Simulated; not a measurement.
# Si3C2Y2, PBE: a self-consistent calculation at fixed positions

Program: an electronic-structure code (development build), plane waves with its own PAW datasets. The cell is a known structure type with other elements put in, then strained and with its atoms displaced. It was generated, and needn't be a real material.

## Input

Lengths are in Å, energies in eV and positions fractional. Keys for the starting density, mixing and convergence are left out.

```yaml
crystal:
  lattice:
    - [3.850898, -0.080462, -0.028584]
    - [2.088086, -7.26951, -0.175477]
    - [0.030481, -0.085036, -3.916507]
  atoms:
    - { symbol: Si, position: [0.983647, 0.998152, 0.024966] }
    - { symbol: C, position: [0.126982, 0.79717, 0.009401] }
    - { symbol: C, position: [0.860337, 0.225267, 0.002267] }
    - { symbol: Si, position: [0.213308, 0.565768, 0.99209] }
    - { symbol: Si, position: [0.809832, 0.427217, 0.034647] }
    - { symbol: "Y", position: [0.367428, 0.29643, 0.53773] }
    - { symbol: "Y", position: [0.585609, 0.732986, 0.495909] }
kpoints:
  mp_grid: { grid: [5, 3, 5], shift: [0.5, 0.5, 0.0] }
magnetization:
  spin_polarized: false
scf:
  occupations: { method: fermi_dirac }
  lower_state_search: "off"
hamiltonian:
  pseudopotentials: { kind: paw }
  xc: pbe
basis:
  ecutwfc: 420
```

## Result

- Free energy: -10102.5295 eV per cell, -1443.2185 eV per atom (its zero depends on the PAW datasets)
- Energy extrapolated to zero smearing: -10102.4985 eV per cell
- Valence electrons: 42
- k-points at the start of the run: 38
- Spin: not polarised

Electrons near each atom are the smooth valence density's integral over a sphere (radii in Å: Si 1.40, C 1.06, Y 1.40). The spheres may overlap, only waves up to 11 Å⁻¹ are summed, and the values aren't ionic charges.

| Atom | Electrons |
|---|---|
| Si 1 | 5.08 |
| C 2 | 4.45 |
| C 3 | 4.44 |
| Si 4 | 4.67 |
| Si 5 | 5.13 |
| Y 6 | 9.05 |
| Y 7 | 8.97 |

Long-wave Fourier components of the smooth valence density, as its integral over the cell times exp(-iG·r), in electrons:

| h k l | d, Å | Re | Im |
|---|---|---|---|
| 0 1 0 | 7.219 | -4.82 | 0.12 |
| 0 0 1 | 3.913 | -1.69 | 0.59 |
| 1 1 0 | 3.758 | 1.31 | -0.31 |
| 1 0 0 | 3.679 | -3.32 | -1.26 |
| 0 2 0 | 3.610 | -12.7 | 3.07 |
| 0 1 1 | 3.505 | 3.84 | -1.01 |
| 0 1 -1 | 3.379 | 0.86 | -0.03 |
| 1 2 0 | 3.070 | 8.89 | -0.04 |
| 1 -1 0 | 2.944 | 4.54 | 1.80 |
| 1 1 1 | 2.745 | 8.09 | -0.49 |
| 0 2 1 | 2.713 | 5.61 | -1.63 |
| 1 0 1 | 2.683 | 12.1 | 0.20 |
| 1 1 -1 | 2.678 | 10.2 | 1.04 |
| 1 0 -1 | 2.678 | 10.0 | 1.99 |

This state isn't known to be the ground state.
